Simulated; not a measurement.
# PbCs2Cl6, a composed functional: a self-consistent calculation at fixed positions

Program: an electronic-structure code (development build), plane waves with its own PAW datasets. The cell is strained, with displaced atoms. It was generated, and needn't be a real material.

## Input

Lengths are in Å, energies in eV and positions fractional. Keys for the starting density, mixing and convergence are left out.

```yaml
crystal:
  lattice:
    - [0.046195, 5.198737, 5.21589]
    - [5.148222, 0.057665, 5.20442]
    - [5.166209, 5.205255, 0.039677]
  atoms:
    - { symbol: Pb, position: [0.006581, 0.960271, 0.009215] }
    - { symbol: Cs, position: [0.192208, 0.296447, 0.270101] }
    - { symbol: Cs, position: [0.766413, 0.711149, 0.730271] }
    - { symbol: Cl, position: [0.75029, 0.213076, 0.234403] }
    - { symbol: Cl, position: [0.259692, 0.768741, 0.233649] }
    - { symbol: Cl, position: [0.215057, 0.720947, 0.824726] }
    - { symbol: Cl, position: [0.754178, 0.280006, 0.756257] }
    - { symbol: Cl, position: [0.242913, 0.223191, 0.764529] }
    - { symbol: Cl, position: [0.759552, 0.785712, 0.257287] }
kpoints:
  mp_grid: { grid: [2, 2, 2], shift: [0, 0, 0] }
magnetization:
  spin_polarized: false
scf:
  occupations: { method: fermi_dirac, width: 0.0567 }
hamiltonian:
  pseudopotentials: { kind: paw }
  xc: { exchange: pbe, correlation: pbe, exx: { coeff: 0.203 } }
basis:
  ecutwfc: 420
```

## Result

The hybrid ran on the mesh above. Its free energy and density were then corrected to a 3×3×3 mesh, by adding the change that a PBE run showed between the two meshes.

- Free energy: -29746.1927 eV per cell, -3305.1325 eV per atom (its zero depends on the PAW datasets)
- Valence electrons: 74
- k-points at the start of the run: 8
- Spin: not polarised

Electrons near each atom are the smooth valence density's integral over a sphere (radii in Å: Pb 1.40, Cs 1.40, Cl 1.28). The spheres may overlap, only waves up to 11 Å⁻¹ are summed, and the values aren't ionic charges.

| Atom | Electrons |
|---|---|
| Pb 1 | 12.35 |
| Cs 2 | 6.70 |
| Cs 3 | 6.70 |
| Cl 4 | 6.26 |
| Cl 5 | 6.25 |
| Cl 6 | 6.39 |
| Cl 7 | 6.24 |
| Cl 8 | 6.21 |
| Cl 9 | 6.40 |

Long-wave Fourier components of the smooth valence density, as the integral over the cell of the density times exp(-iG·r), in electrons:

| h k l | d, Å | Re | Im |
|---|---|---|---|
| 1 1 1 | 6.020 | 19.4 | 1.58 |
| 0 0 1 | 5.959 | 14.1 | -1.27 |
| 1 0 0 | 5.948 | 16.1 | 0.13 |
| 0 1 0 | 5.931 | 9.78 | 2.72 |
| 1 1 0 | 5.190 | 9.50 | 2.61 |
| 1 0 1 | 5.173 | 9.84 | -4.17 |
| 0 1 1 | 5.134 | 11.1 | -0.31 |
| 2 1 1 | 3.682 | 8.22 | 7.84 |
| 1 1 2 | 3.667 | 8.73 | 1.78 |
| 1 2 1 | 3.660 | 7.84 | -0.55 |
| 0 1 -1 | 3.646 | 6.98 | 7.02 |
| 1 0 -1 | 3.640 | 8.60 | -2.40 |
| 1 -1 0 | 3.621 | 6.63 | -1.37 |
| 2 2 1 | 3.142 | 4.07 | 3.05 |

This state isn't known to be the ground state.
